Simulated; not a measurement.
# Ag6C2Bi6, r2SCAN: a self-consistent calculation at fixed positions

Program: an electronic-structure code (development build), plane waves with its own PAW datasets. The cell is a known structure type with other elements put in, then strained and with its atoms displaced. It was generated, and needn't be a real material.

## Input

Lengths are in Å, energies in eV and positions fractional. Keys for the starting density, mixing and convergence are left out.

```yaml
crystal:
  lattice:
    - [5.555506, 3.223572, 2.99555]
    - [-5.541722, 3.198217, 2.997131]
    - [-0.015065, -6.42666, 3.001539]
  atoms:
    - { symbol: Ag, position: [0.462389, 0.262675, 0.917829] }
    - { symbol: Ag, position: [0.924637, 0.474254, 0.26625] }
    - { symbol: Ag, position: [0.263945, 0.921227, 0.463766] }
    - { symbol: Ag, position: [0.431154, 0.791127, 0.973299] }
    - { symbol: Ag, position: [0.771274, 0.972137, 0.437746] }
    - { symbol: Ag, position: [0.972854, 0.422699, 0.790911] }
    - { symbol: C, position: [0.996741, 0.004905, 0.002152] }
    - { symbol: C, position: [0.46989, 0.473707, 0.494352] }
    - { symbol: Bi, position: [0.593838, 0.264476, 0.264844] }
    - { symbol: Bi, position: [0.266403, 0.569278, 0.227338] }
    - { symbol: Bi, position: [0.275747, 0.299346, 0.59169] }
    - { symbol: Bi, position: [0.782569, 0.752604, 0.104807] }
    - { symbol: Bi, position: [0.763679, 0.094475, 0.782681] }
    - { symbol: Bi, position: [0.082879, 0.789507, 0.763215] }
kpoints:
  mp_grid: { grid: [3, 3, 3], shift: [0.5, 0.0, 0.5] }
magnetization:
  spin_polarized: false
scf:
  occupations: { method: gaussian, width: 0.0334 }
  lower_state_search: "off"
hamiltonian:
  pseudopotentials: { kind: paw }
  xc: r2scan
basis:
  ecutwfc: 500
```

## Result

- Free energy: -120576.3568 eV per cell, -8612.5969 eV per atom (its zero depends on the PAW datasets)
- Energy extrapolated to zero smearing: -120576.3545 eV per cell
- Valence electrons: 212
- k-points at the start of the run: 14
- Spin: not polarised

Electrons near each atom are the smooth valence density's integral over a sphere (radii in Å: Ag 1.40, C 1.06, Bi 1.40). The spheres may overlap, only waves up to 11 Å⁻¹ are summed, and the values aren't ionic charges.

| Atom | Electrons |
|---|---|
| Ag 1 | 18.35 |
| Ag 2 | 18.38 |
| Ag 3 | 18.14 |
| Ag 4 | 18.23 |
| Ag 5 | 18.30 |
| Ag 6 | 18.29 |
| C 7 | 3.42 |
| C 8 | 3.60 |
| Bi 9 | 13.08 |
| Bi 10 | 12.99 |
| Bi 11 | 13.24 |
| Bi 12 | 13.01 |
| Bi 13 | 13.13 |
| Bi 14 | 13.00 |

Long-wave Fourier components of the smooth valence density, as its integral over the cell times exp(-iG·r), in electrons:

| h k l | d, Å | Re | Im |
|---|---|---|---|
| 0 0 1 | 6.579 | 5.57 | -0.73 |
| 1 0 0 | 6.572 | 1.56 | -0.46 |
| 0 1 0 | 6.562 | 0.27 | -2.32 |
| 1 0 -1 | 5.571 | -27.9 | -0.04 |
| 0 1 -1 | 5.549 | -32.4 | -4.82 |
| 1 -1 0 | 5.549 | -29.3 | -1.46 |
| 1 -1 -1 | 4.248 | -3.96 | -0.85 |
| 1 1 -1 | 4.246 | -2.69 | -5.58 |
| 1 -1 1 | 4.235 | -7.31 | 1.19 |
| 0 1 1 | 4.076 | -2.92 | 20.7 |
| 1 1 0 | 4.074 | -6.44 | 23.0 |
| 1 0 1 | 4.073 | -2.04 | 16.3 |
| 1 0 -2 | 3.381 | -35.0 | -13.8 |
| 2 0 -1 | 3.378 | 40.6 | -11.1 |

This state isn't known to be the ground state.
